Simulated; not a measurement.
# K2Se4Nb2, a composed functional: a self-consistent calculation at fixed positions

Program: an electronic-structure code (development build), plane waves with its own PAW datasets. The cell is strained, with displaced atoms. It was generated, and needn't be a real material.

## Input

Lengths are in Å, energies in eV and positions fractional. Keys for the starting density, mixing and convergence are left out.

```yaml
crystal:
  lattice:
    - [3.406992, -0.016707, 0.023171]
    - [-1.717965, 2.939174, 0.028967]
    - [0.113456, 0.229287, 16.680253]
  atoms:
    - { symbol: K, position: [0.944715, 0.968544, 0.995981] }
    - { symbol: K, position: [0.970395, 0.015769, 0.496961] }
    - { symbol: Se, position: [0.348226, 0.715038, 0.155492] }
    - { symbol: Se, position: [0.648494, 0.337933, 0.645175] }
    - { symbol: Se, position: [0.336041, 0.672625, 0.353518] }
    - { symbol: Se, position: [0.690902, 0.367588, 0.848021] }
    - { symbol: Nb, position: [0.99499, 0.975696, 0.245911] }
    - { symbol: Nb, position: [0.993982, 0.995728, 0.745693] }
kpoints:
  mp_grid: { grid: [6, 6, 1], shift: [0.5, 0.0, 0.0] }
magnetization:
  spin_polarized: false
scf:
  occupations: { method: fermi_dirac }
  lower_state_search: "off"
hamiltonian:
  pseudopotentials: { kind: paw }
  xc: { exchange: { rpbe: 0.89, b88: 0.11 }, correlation: lda }
total_charge: -1
basis:
  ecutwfc: 420
```

## Result

- Free energy: -34383.4930 eV per cell, -4297.9366 eV per atom (its zero depends on the PAW datasets)
- Energy extrapolated to zero smearing: -34383.4463 eV per cell
- Valence electrons: 109
- k-points at the start of the run: 18
- Spin: not polarised

Electrons near each atom are the smooth valence density's integral over a sphere (radii in Å: K 1.40, Se 1.40, Nb 1.40). The spheres may overlap, only waves up to 11 Å⁻¹ are summed, and the values aren't ionic charges.

| Atom | Electrons |
|---|---|
| K 1 | 7.99 |
| K 2 | 8.01 |
| Se 3 | 15.56 |
| Se 4 | 15.40 |
| Se 5 | 15.34 |
| Se 6 | 15.39 |
| Nb 7 | 11.70 |
| Nb 8 | 11.62 |

Long-wave Fourier components of the smooth valence density, as its integral over the cell times exp(-iG·r), in electrons:

| h k l | d, Å | Re | Im |
|---|---|---|---|
| 0 0 1 | 16.674 | -1.29 | -0.23 |
| 0 0 2 | 8.337 | -26.0 | -0.33 |
| 0 0 3 | 5.558 | -1.27 | 1.37 |
| 0 0 4 | 4.169 | -11.4 | 3.55 |
| 0 0 5 | 3.335 | 5.75 | 0.08 |
| 1 -1 0 | 2.958 | 1.37 | -1.03 |
| 1 0 0 | 2.932 | 0.68 | 3.73 |
| 0 1 0 | 2.930 | 2.69 | 4.59 |
| 1 -1 -1 | 2.914 | -29.7 | -4.64 |
| 1 -1 1 | 2.912 | 27.9 | 2.20 |
| 1 0 1 | 2.901 | -28.3 | 3.24 |
| 0 1 1 | 2.899 | 31.6 | -1.74 |
| 1 0 -1 | 2.875 | 30.7 | 0.58 |
| 0 1 -1 | 2.872 | -29.6 | 6.92 |

This state isn't known to be the ground state.
